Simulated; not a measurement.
# Sn4Au4Li8, a composed functional: a self-consistent calculation at fixed positions

Program: an electronic-structure code (development build), plane waves with its own PAW datasets. The cell is a known structure type with other elements put in, then strained and with its atoms displaced. It was generated, and needn't be a real material.

## Input

Lengths are in Å, energies in eV and positions fractional. Keys for the starting density, mixing and convergence are left out.

```yaml
crystal:
  lattice:
    - [4.687864, 0.012036, 0.024197]
    - [-2.333509, 4.0754, -0.000921]
    - [-2.262902, 1.395821, 15.034873]
  atoms:
    - { symbol: Sn, position: [0.274249, 0.693814, 0.848127] }
    - { symbol: Sn, position: [0.707821, 0.272831, 0.146487] }
    - { symbol: Sn, position: [0.518533, 0.475694, 0.592264] }
    - { symbol: Sn, position: [0.470672, 0.559749, 0.416851] }
    - { symbol: Au, position: [0.954241, 0.070401, 0.901137] }
    - { symbol: Au, position: [0.035723, 0.968682, 0.096784] }
    - { symbol: Au, position: [0.245389, 0.796231, 0.649344] }
    - { symbol: Au, position: [0.722033, 0.219798, 0.335028] }
    - { symbol: Li, position: [0.623496, 0.439079, 0.779787] }
    - { symbol: Li, position: [0.412126, 0.584222, 0.231942] }
    - { symbol: Li, position: [0.89268, 0.073507, 0.707577] }
    - { symbol: Li, position: [0.087925, 0.902243, 0.275539] }
    - { symbol: Li, position: [0.167288, 0.83466, 0.478612] }
    - { symbol: Li, position: [0.844508, 0.154733, 0.533046] }
    - { symbol: Li, position: [0.371803, 0.657076, 0.037066] }
    - { symbol: Li, position: [0.645895, 0.318244, 0.966159] }
kpoints:
  mp_grid: { grid: [5, 5, 2], shift: [0.5, 0.5, 0.0] }
magnetization:
  spin_polarized: false
scf:
  occupations: { method: fermi_dirac }
  lower_state_search: "off"
hamiltonian:
  pseudopotentials: { kind: paw }
  xc: { exchange: { rpw86: 0.65, rpbe: 0.35 }, correlation: vwn5 }
basis:
  ecutwfc: 420
```

## Result

- Free energy: -79341.2226 eV per cell, -4958.8264 eV per atom (its zero depends on the PAW datasets)
- Energy extrapolated to zero smearing: -79341.1575 eV per cell
- Valence electrons: 156
- k-points at the start of the run: 26
- Spin: not polarised

Electrons near each atom are the smooth valence density's integral over a sphere (radii in Å: Sn 1.40, Au 1.40, Li 1.40). The spheres may overlap, only waves up to 11 Å⁻¹ are summed, and the values aren't ionic charges.

| Atom | Electrons |
|---|---|
| Sn 1 | 12.37 |
| Sn 2 | 12.36 |
| Sn 3 | 12.48 |
| Sn 4 | 12.42 |
| Au 5 | 17.92 |
| Au 6 | 17.90 |
| Au 7 | 17.93 |
| Au 8 | 17.87 |
| Li 9 | 2.63 |
| Li 10 | 2.61 |
| Li 11 | 2.64 |
| Li 12 | 2.66 |
| Li 13 | 2.77 |
| Li 14 | 2.68 |
| Li 15 | 2.64 |
| Li 16 | 2.69 |

Long-wave Fourier components of the smooth valence density, as the integral over the cell of the density times exp(-iG·r), in electrons:

| h k l | d, Å | Re | Im |
|---|---|---|---|
| 0 0 1 | 15.043 | 2.44 | 0.18 |
| 0 0 2 | 7.521 | 1.80 | -2.69 |
| 0 0 3 | 5.014 | 3.29 | 4.20 |
| 0 1 0 | 4.063 | 9.79 | -1.56 |
| 1 0 0 | 4.062 | 1.22 | 0.41 |
| 1 -1 -1 | 4.038 | 17.0 | 2.20 |
| 0 1 1 | 4.020 | 0.61 | -8.21 |
| 1 0 -1 | 4.001 | 4.49 | -0.14 |
| 1 -1 0 | 3.996 | -3.76 | 3.14 |
| 1 0 1 | 3.846 | 58.3 | 6.01 |
| 0 1 -1 | 3.831 | 50.6 | -4.53 |
| 1 -1 -2 | 3.809 | 53.5 | 6.55 |
| 0 0 4 | 3.761 | -55.9 | -4.62 |
| 0 1 2 | 3.726 | 10.5 | -2.33 |

This state isn't known to be the ground state.
